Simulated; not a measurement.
# Cs2S2, a composed functional: a self-consistent calculation at fixed positions

Program: an electronic-structure code (development build), plane waves with its own PAW datasets. The cell matches entry 8103872 of the Crystallography Open Database, at 0.993 times its volume per atom.

## Input

Lengths are in Å, energies in eV and positions fractional. Keys for the starting density, mixing and convergence are left out.

```yaml
crystal:
  lattice:
    - [-2.79924532, 2.79924532, 7.05074569]
    - [2.79924532, -2.79924532, 7.05074569]
    - [2.79924532, 2.79924532, -7.05074569]
  atoms:
    - { symbol: Cs, position: [0.5, 0.5, 0.0] }
    - { symbol: Cs, position: [0.25, 0.75, 0.5] }
    - { symbol: S, position: [0.0, 0.0, 0.0] }
    - { symbol: S, position: [0.75, 0.25, 0.5] }
kpoints:
  mp_grid: { grid: [4, 4, 5], shift: [0.5, 0.5, 0.0] }
magnetization:
  spin_polarized: false
scf:
  occupations: { method: fermi_dirac, width: 0.0261 }
  lower_state_search: "off"
hamiltonian:
  pseudopotentials: { kind: paw }
  xc: { exchange: r2scan, correlation: pbesol }
basis:
  ecutwfc: 500
```

## Result

- Free energy: -13209.8991 eV per cell, -3302.4748 eV per atom (its zero depends on the PAW datasets)
- Energy extrapolated to zero smearing: -13209.8831 eV per cell
- Valence electrons: 30
- k-points at the start of the run: 26
- Spin: not polarised

Electrons near each atom are the smooth valence density's integral over a sphere (radii in Å: Cs 1.40, S 1.32). The spheres may overlap, only waves up to 11 Å⁻¹ are summed, and the values aren't ionic charges.

| Atom | Electrons |
|---|---|
| Cs 1 | 6.67 |
| Cs 2 | 6.67 |
| S 3 | 4.96 |
| S 4 | 4.96 |

Long-wave Fourier components of the smooth valence density, as its integral over the cell times exp(-iG·r), in electrons:

| h k l | d, Å | Re | Im |
|---|---|---|---|
| 0 1 0 | 5.203 | -1.09 | 1.09 |
| 0 1 -1 | 5.203 | -1.09 | -1.09 |
| 1 0 0 | 5.203 | -1.09 | -1.09 |
| 1 0 -1 | 5.203 | -1.09 | 1.09 |
| 1 2 -2 | 3.600 | -0.68 | 0.68 |
| 1 2 -1 | 3.600 | -0.68 | -0.68 |
| 2 1 -2 | 3.600 | -0.68 | -0.68 |
| 2 1 -1 | 3.600 | -0.68 | 0.68 |
| 2 2 -2 | 3.525 | 14.9 | 0.00 |
| 0 2 -1 | 3.452 | 14.1 | 0.00 |
| 1 1 0 | 3.452 | 14.1 | 0.00 |
| 1 1 -2 | 3.452 | 14.1 | 0.00 |
| 2 0 -1 | 3.452 | 14.1 | 0.00 |
| 1 -1 1 | 2.799 | 9.33 | 0.00 |

This state isn't known to be the ground state.
